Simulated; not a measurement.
# Sn4P3, r2SCAN: a self-consistent calculation at fixed positions

Program: an electronic-structure code (development build), plane waves with its own PAW datasets. The cell is a crystal's, with a point defect. It was generated, and needn't be a real material.

## Input

Lengths are in Å, energies in eV and positions fractional. Keys for the starting density, mixing and convergence are left out.

```yaml
crystal:
  lattice:
    - [1.836114, 5.730708, 2.923672]
    - [5.635226, -1.908291, 2.838405]
    - [1.873328, 1.863456, -2.857416]
  atoms:
    - { symbol: Sn, position: [0.996568, 0.989536, 0.014256] }
    - { symbol: Sn, position: [0.996583, 0.495329, 0.483644] }
    - { symbol: Sn, position: [0.522038, 0.237048, 0.73602] }
    - { symbol: Sn, position: [0.50026, 0.75342, 0.25469] }
    - { symbol: P, position: [0.202499, 0.097594, 0.489565] }
    - { symbol: P, position: [0.707528, 0.361855, 0.213954] }
    - { symbol: P, position: [0.714137, 0.856309, 0.691757] }
kpoints:
  mp_grid: { grid: [3, 3, 5], shift: [0.5, 0.0, 0.5] }
magnetization:
  spin_polarized: false
scf:
  occupations: { method: fermi_dirac, width: 0.0951 }
  lower_state_search: "off"
hamiltonian:
  pseudopotentials: { kind: paw }
  xc: r2scan
basis:
  ecutwfc: 500
```

## Result

- Free energy: -26430.5966 eV per cell, -3775.7995 eV per atom (its zero depends on the PAW datasets)
- Energy extrapolated to zero smearing: -26430.5624 eV per cell
- Valence electrons: 71
- k-points at the start of the run: 23
- Spin: not polarised

Electrons near each atom are the smooth valence density's integral over a sphere (radii in Å: Sn 1.40, P 1.39). The spheres may overlap, only waves up to 11 Å⁻¹ are summed, and the values aren't ionic charges.

| Atom | Electrons |
|---|---|
| Sn 1 | 12.30 |
| Sn 2 | 12.13 |
| Sn 3 | 12.34 |
| Sn 4 | 12.29 |
| P 5 | 4.61 |
| P 6 | 4.69 |
| P 7 | 4.67 |

Long-wave Fourier components of the smooth valence density, as the integral over the cell of the density times exp(-iG·r), in electrons:

| h k l | d, Å | Re | Im |
|---|---|---|---|
| 0 1 0 | 6.467 | 4.42 | -1.73 |
| 1 0 0 | 6.406 | -0.66 | 6.09 |
| 1 1 0 | 5.054 | -0.70 | -2.88 |
| 1 -1 0 | 4.173 | 0.15 | -2.06 |
| 0 0 1 | 3.781 | -4.12 | -2.22 |
| 1 0 1 | 3.649 | -0.92 | 0.34 |
| 0 1 -1 | 3.393 | 0.59 | -1.69 |
| 0 2 0 | 3.233 | -0.15 | 2.73 |
| 1 1 1 | 3.213 | -0.20 | -0.66 |
| 2 0 0 | 3.203 | 28.6 | -4.69 |
| 0 1 1 | 3.149 | 28.3 | 4.44 |
| 1 -1 1 | 3.144 | 28.2 | 0.93 |
| 1 2 0 | 3.135 | 28.4 | -1.09 |
| 2 1 0 | 3.114 | -3.43 | 0.56 |

This state isn't known to be the ground state.
